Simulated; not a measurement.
# Ba2CuWO6, revPBE0: a self-consistent calculation at fixed positions

Program: an electronic-structure code (development build), plane waves with its own PAW datasets. The cell is strained, with displaced atoms. It was generated, and needn't be a real material.

## Input

Lengths are in Å, energies in eV and positions fractional. Keys for the starting density, mixing and convergence are left out.

```yaml
crystal:
  lattice:
    - [-0.002935, 5.48071, 0.003555]
    - [5.486271, -0.002935, 0.007766]
    - [2.735641, 2.736129, -4.254061]
  atoms:
    - { symbol: Ba, position: [0.757156, 0.24407, 0.502778] }
    - { symbol: Ba, position: [0.245925, 0.742317, 0.514882] }
    - { symbol: Cu, position: [0.987136, 0.99303, 0.006805] }
    - { symbol: W, position: [0.493871, 0.502165, 0.9974] }
    - { symbol: O, position: [0.248793, 0.276974, 0.993613] }
    - { symbol: O, position: [0.269205, 0.75474, 0.987784] }
    - { symbol: O, position: [0.759059, 0.723872, 0.014554] }
    - { symbol: O, position: [0.726027, 0.231994, 0.016702] }
    - { symbol: O, position: [0.277382, 0.292536, 0.42468] }
    - { symbol: O, position: [0.727815, 0.717655, 0.552013] }
kpoints:
  mp_grid: { grid: [2, 2, 3], shift: [0, 0, 0] }
magnetization:
  spin_polarized: false
scf:
  occupations: { method: fermi_dirac }
hamiltonian:
  pseudopotentials: { kind: paw }
  xc: revpbe0
basis:
  ecutwfc: 420
```

## Result

The hybrid ran on the mesh above. Its free energy and density were then corrected to a 4×4×4 mesh, by adding the change that a revPBE run showed between the two meshes.

- Free energy: -32349.8252 eV per cell, -3234.9825 eV per atom (its zero depends on the PAW datasets)
- Valence electrons: 89
- k-points at the start of the run: 8
- Spin: not polarised

Electrons near each atom are the smooth valence density's integral over a sphere (radii in Å: Ba 1.40, Cu 1.40, W 1.40, O 0.95). The spheres may overlap, only waves up to 11 Å⁻¹ are summed, and the values aren't ionic charges.

| Atom | Electrons |
|---|---|
| Ba 1 | 7.43 |
| Ba 2 | 7.43 |
| Cu 3 | 18.93 |
| W 4 | 13.95 |
| O 5 | 5.84 |
| O 6 | 5.83 |
| O 7 | 5.79 |
| O 8 | 5.79 |
| O 9 | 5.86 |
| O 10 | 5.81 |

Long-wave Fourier components of the smooth valence density, as its integral over the cell times exp(-iG·r), in electrons:

| h k l | d, Å | Re | Im |
|---|---|---|---|
| 0 1 0 | 4.619 | 2.96 | 0.99 |
| 1 0 0 | 4.612 | 4.19 | 1.02 |
| 0 1 1 | 4.607 | 3.13 | -0.07 |
| 1 0 1 | 4.607 | 4.60 | -0.08 |
| 0 0 1 | 4.260 | 26.0 | -1.05 |
| 1 -1 0 | 3.880 | 24.8 | 1.81 |
| 1 1 1 | 3.875 | 24.9 | 3.15 |
| 1 1 0 | 2.871 | 18.8 | 3.28 |
| 1 -1 1 | 2.870 | 19.0 | -1.03 |
| 1 -1 -1 | 2.867 | 18.7 | 2.03 |
| 1 1 2 | 2.862 | 19.0 | 0.62 |
| 0 2 1 | 2.743 | 17.9 | 0.47 |
| 2 0 1 | 2.740 | 17.6 | 2.70 |
| 0 1 -1 | 2.525 | 11.9 | 0.85 |

This state isn't known to be the ground state.
